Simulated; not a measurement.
# Ag5Sb2, PBE0: a self-consistent calculation at fixed positions

Program: an electronic-structure code (development build), plane waves with its own PAW datasets. The cell is a crystal's, with a point defect. It was generated, and needn't be a real material.

## Input

Lengths are in Å, energies in eV and positions fractional. Keys for the starting density, mixing and convergence are left out.

```yaml
crystal:
  lattice:
    - [5.98933, 0.127453, -0.04961]
    - [0.103197, 4.839433, -0.060582]
    - [-0.043398, -0.065453, 5.22178]
  atoms:
    - { symbol: Ag, position: [0.219884, 0.994872, 0.848647] }
    - { symbol: Ag, position: [0.758804, 0.005329, 0.821428] }
    - { symbol: Ag, position: [0.772209, 0.48589, 0.151799] }
    - { symbol: Sb, position: [0.01197, 0.977996, 0.337418] }
    - { symbol: Sb, position: [0.513188, 0.511336, 0.666712] }
    - { symbol: Ag, position: [0.003507, 0.509937, 0.688697] }
    - { symbol: Ag, position: [0.496709, 0.007868, 0.326439] }
kpoints:
  mp_grid: { grid: [2, 3, 2], shift: [0, 0, 0] }
magnetization:
  spin_polarized: false
scf:
  occupations: { method: fermi_dirac }
hamiltonian:
  pseudopotentials: { kind: paw }
  xc: pbe0
basis:
  ecutwfc: 420
```

## Result

The hybrid ran on the mesh above. Its free energy and density were then corrected to a 3×4×4 mesh, by adding the change that a PBE run showed between the two meshes.

- Free energy: -50941.2695 eV per cell, -7277.3242 eV per atom (its zero depends on the PAW datasets)
- Valence electrons: 125
- k-points at the start of the run: 8
- Spin: not polarised

Electrons near each atom are the smooth valence density's integral over a sphere (radii in Å: Ag 1.40, Sb 1.40). The spheres may overlap, only waves up to 11 Å⁻¹ are summed, and the values aren't ionic charges.

| Atom | Electrons |
|---|---|
| Ag 1 | 18.06 |
| Ag 2 | 18.11 |
| Ag 3 | 18.03 |
| Sb 4 | 13.05 |
| Sb 5 | 13.03 |
| Ag 6 | 18.07 |
| Ag 7 | 18.00 |

Long-wave Fourier components of the smooth valence density, as its integral over the cell times exp(-iG·r), in electrons:

| h k l | d, Å | Re | Im |
|---|---|---|---|
| 1 0 0 | 5.985 | 6.48 | 16.4 |
| 0 0 1 | 5.220 | -0.10 | 15.5 |
| 0 1 0 | 4.835 | 15.9 | 1.25 |
| 1 0 -1 | 3.965 | -4.82 | -3.15 |
| 1 0 1 | 3.903 | 13.2 | 16.5 |
| 1 1 0 | 3.841 | -4.45 | -13.6 |
| 1 -1 0 | 3.686 | -8.96 | -17.7 |
| 0 1 -1 | 3.591 | 6.61 | 5.38 |
| 0 1 1 | 3.505 | 2.87 | -8.72 |
| 1 1 -1 | 3.139 | 14.3 | -13.0 |
| 1 1 1 | 3.051 | -7.36 | -5.86 |
| 1 -1 1 | 3.024 | -11.9 | -3.29 |
| 1 -1 -1 | 2.998 | 14.3 | -11.2 |
| 2 0 0 | 2.992 | 6.22 | -2.56 |

This state isn't known to be the ground state.
